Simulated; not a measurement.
# K2Au8Rb4, r2SCAN: a self-consistent calculation at fixed positions

Program: an electronic-structure code (development build), plane waves with its own PAW datasets. The cell is a known structure type with other elements put in, at an estimated volume. It was generated, and needn't be a real material.

## Input

Lengths are in Å, energies in eV and positions fractional. Keys for the starting density, mixing and convergence are left out.

```yaml
crystal:
  lattice:
    - [-4.798797, 4.798797, 4.435918]
    - [4.798797, -4.798797, 4.435918]
    - [4.798797, 4.798797, -4.435918]
  atoms:
    - { symbol: K, position: [0.5, 0.0, 0.5] }
    - { symbol: K, position: [0.0, 0.5, 0.5] }
    - { symbol: Au, position: [0.2426, 0.2303, 0.3027] }
    - { symbol: Au, position: [0.7697, 0.0724, 0.0123] }
    - { symbol: Au, position: [0.9276, 0.9399, 0.6973] }
    - { symbol: Au, position: [0.0601, 0.7574, 0.9877] }
    - { symbol: Au, position: [0.7426, 0.4399, 0.0123] }
    - { symbol: Au, position: [0.2697, 0.2574, 0.6973] }
    - { symbol: Au, position: [0.4276, 0.7303, 0.9877] }
    - { symbol: Au, position: [0.5601, 0.5724, 0.3027] }
    - { symbol: Rb, position: [0.606, 0.606, 0.712] }
    - { symbol: Rb, position: [0.394, 0.106, 0.0] }
    - { symbol: Rb, position: [0.894, 0.894, 0.288] }
    - { symbol: Rb, position: [0.106, 0.394, 0.0] }
kpoints:
  mp_grid: { grid: [3, 3, 3], shift: [0.5, 0.5, 0.5] }
magnetization:
  spin_polarized: false
scf:
  occupations: { method: fermi_dirac }
  lower_state_search: "off"
hamiltonian:
  pseudopotentials: { kind: paw }
  xc: r2scan
basis:
  ecutwfc: 500
```

## Result

- Free energy: -121504.4647 eV per cell, -8678.8903 eV per atom (its zero depends on the PAW datasets)
- Energy extrapolated to zero smearing: -121504.4277 eV per cell
- Valence electrons: 206
- k-points at the start of the run: 6
- Spin: not polarised

Electrons near each atom are the smooth valence density's integral over a sphere (radii in Å: K 1.40, Au 1.40, Rb 1.40). The spheres may overlap, only waves up to 11 Å⁻¹ are summed, and the values aren't ionic charges.

| Atom | Electrons |
|---|---|
| K 1 | 7.80 |
| K 2 | 7.80 |
| Au 3 | 17.81 |
| Au 4 | 17.81 |
| Au 5 | 17.81 |
| Au 6 | 17.81 |
| Au 7 | 17.81 |
| Au 8 | 17.81 |
| Au 9 | 17.81 |
| Au 10 | 17.81 |
| Rb 11 | 7.60 |
| Rb 12 | 7.60 |
| Rb 13 | 7.60 |
| Rb 14 | 7.60 |

Long-wave Fourier components of the smooth valence density, as its integral over the cell times exp(-iG·r), in electrons:

| h k l | d, Å | Re | Im |
|---|---|---|---|
| 0 0 1 | 6.787 | 42.7 | 0.00 |
| 1 -1 0 | 6.787 | 42.7 | 0.00 |
| 1 -1 1 | 4.799 | -33.5 | 0.00 |
| 1 -1 -1 | 4.799 | -33.5 | 0.00 |
| 1 1 -1 | 4.436 | 47.5 | 0.00 |
| 0 1 1 | 3.864 | -4.09 | 27.6 |
| 0 1 -2 | 3.864 | 4.09 | 27.6 |
| 1 0 1 | 3.864 | 4.09 | 27.6 |
| 1 0 -2 | 3.864 | -4.09 | 27.6 |
| 1 -2 0 | 3.864 | 4.09 | 27.6 |
| 1 -2 1 | 3.864 | -4.09 | 27.6 |
| 2 -1 0 | 3.864 | -4.09 | -27.6 |
| 2 -1 -1 | 3.864 | 4.09 | -27.6 |
| 0 2 -1 | 3.713 | -2.24 | 0.00 |

This state isn't known to be the ground state.
